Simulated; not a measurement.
# RbSiH4, PBE: a self-consistent calculation at fixed positions

Program: an electronic-structure code (development build), plane waves with its own PAW datasets. The cell is a known structure type with other elements put in, then strained and with its atoms displaced. It was generated, and needn't be a real material.

## Input

Lengths are in Å, energies in eV and positions fractional. Keys for the starting density, mixing and convergence are left out.

```yaml
crystal:
  lattice:
    - [2.598687, 2.59299, -0.045491]
    - [2.582077, -2.575625, -0.014524]
    - [0.043713, 0.023582, -4.016197]
  atoms:
    - { symbol: Rb, position: [0.995001, 0.994772, 0.994162] }
    - { symbol: Si, position: [0.504302, 0.496256, 0.50469] }
    - { symbol: H, position: [0.496885, 0.271189, 0.675635] }
    - { symbol: H, position: [0.488112, 0.729217, 0.6625] }
    - { symbol: H, position: [0.267683, 0.512161, 0.325674] }
    - { symbol: H, position: [0.732145, 0.49772, 0.332843] }
kpoints:
  mp_grid: { grid: [5, 5, 5], shift: [0.5, 0.5, 0.5] }
magnetization:
  spin_polarized: false
scf:
  occupations: { method: fermi_dirac }
  lower_state_search: "off"
hamiltonian:
  pseudopotentials: { kind: paw }
  xc: pbe
basis:
  ecutwfc: 420
```

## Result

- Free energy: -3952.5991 eV per cell, -658.7665 eV per atom (its zero depends on the PAW datasets)
- Energy extrapolated to zero smearing: -3952.5670 eV per cell
- Valence electrons: 17
- k-points at the start of the run: 63
- Spin: not polarised

Electrons near each atom are the smooth valence density's integral over a sphere (radii in Å: Rb 1.40, Si 1.40, H 0.66). The spheres may overlap, only waves up to 11 Å⁻¹ are summed, and the values aren't ionic charges.

| Atom | Electrons |
|---|---|
| Rb 1 | 7.63 |
| Si 2 | 5.98 |
| H 3 | 1.05 |
| H 4 | 1.05 |
| H 5 | 0.99 |
| H 6 | 1.04 |

Long-wave Fourier components of the smooth valence density, as its integral over the cell times exp(-iG·r), in electrons:

| h k l | d, Å | Re | Im |
|---|---|---|---|
| 0 0 1 | 4.015 | 1.98 | 0.26 |
| 1 0 0 | 3.670 | 1.59 | 0.13 |
| 0 1 0 | 3.647 | 1.55 | 0.19 |
| 1 0 1 | 2.742 | 5.38 | -0.97 |
| 0 1 1 | 2.710 | 5.28 | 1.30 |
| 0 1 -1 | 2.690 | 5.09 | -1.18 |
| 1 0 -1 | 2.677 | 5.07 | 1.15 |
| 1 1 0 | 2.590 | 4.49 | 0.19 |
| 1 -1 0 | 2.584 | 4.25 | -0.03 |
| 1 1 1 | 2.199 | 1.81 | 0.33 |
| 1 -1 1 | 2.185 | 1.95 | 0.12 |
| 1 -1 -1 | 2.162 | 1.88 | -0.14 |
| 1 1 -1 | 2.155 | 1.84 | 0.14 |
| 0 0 2 | 2.008 | 0.80 | 0.11 |

This state isn't known to be the ground state.
